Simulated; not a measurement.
# LaI2Ca3NP, a composed functional: a self-consistent calculation at fixed positions

Program: an electronic-structure code (development build), plane waves with its own PAW datasets. The cell is a stack of two films. It was generated, and needn't be a real material.

## Input

Lengths are in Å, energies in eV and positions fractional. Keys for the starting density, mixing and convergence are left out.

```yaml
crystal:
  lattice:
    - [4.258891, -0.019044, 0.009176]
    - [0.019044, -4.261596, -0.002599]
    - [0.025551, 0.007237, 12.082534]
  atoms:
    - { symbol: La, position: [0.266638, 0.957856, 0.241267] }
    - { symbol: I, position: [0.762984, 0.471116, 0.368108] }
    - { symbol: I, position: [0.781064, 0.481139, 0.101698] }
    - { symbol: Ca, position: [0.40388, 0.516189, 0.629313] }
    - { symbol: Ca, position: [0.936251, 0.529861, 0.865601] }
    - { symbol: Ca, position: [0.894319, 0.023884, 0.63797] }
    - { symbol: "N", position: [0.905888, 0.506384, 0.629123] }
    - { symbol: P, position: [0.402385, 0.012992, 0.863933] }
kpoints:
  mp_grid: { grid: [4, 4, 2], shift: [0.0, 0.5, 0.0] }
magnetization:
  spin_polarized: false
scf:
  occupations: { method: fermi_dirac }
  lower_state_search: "off"
hamiltonian:
  pseudopotentials: { kind: paw }
  xc: { exchange: { rpw86: 0.1, slater: 0.9 }, correlation: pbesol }
basis:
  ecutwfc: 420
```

## Result

- Free energy: -27101.3463 eV per cell, -3387.6683 eV per atom (its zero depends on the PAW datasets)
- Energy extrapolated to zero smearing: -27101.2692 eV per cell
- Valence electrons: 85
- k-points at the start of the run: 16
- Spin: not polarised

Electrons near each atom are the smooth valence density's integral over a sphere (radii in Å: La 1.40, I 1.40, Ca 1.40, N 1.02, P 1.39). The spheres may overlap, only waves up to 11 Å⁻¹ are summed, and the values aren't ionic charges.

| Atom | Electrons |
|---|---|
| La 1 | 8.15 |
| I 2 | 15.09 |
| I 3 | 15.11 |
| Ca 4 | 8.90 |
| Ca 5 | 8.48 |
| Ca 6 | 8.92 |
| N 7 | 4.87 |
| P 8 | 4.18 |

Long-wave Fourier components of the smooth valence density, as its integral over the cell times exp(-iG·r), in electrons:

| h k l | d, Å | Re | Im |
|---|---|---|---|
| 0 0 1 | 12.082 | -4.00 | -3.44 |
| 0 0 2 | 6.041 | -8.85 | -9.32 |
| 0 1 0 | 4.261 | -27.8 | -1.26 |
| 1 0 0 | 4.259 | 10.4 | 23.0 |
| 0 0 3 | 4.027 | 11.1 | 3.07 |
| 1 0 1 | 4.022 | 9.41 | 4.03 |
| 0 1 -1 | 4.020 | 1.04 | -3.73 |
| 0 1 1 | 4.017 | -2.19 | 6.09 |
| 1 0 -1 | 4.011 | -5.96 | -3.97 |
| 1 0 2 | 3.488 | 0.32 | 6.06 |
| 0 1 -2 | 3.484 | -6.95 | -1.05 |
| 0 1 2 | 3.480 | -7.32 | -1.96 |
| 1 0 -2 | 3.474 | -0.32 | 6.93 |
| 1 1 0 | 3.026 | 0.75 | -22.6 |

This state isn't known to be the ground state.
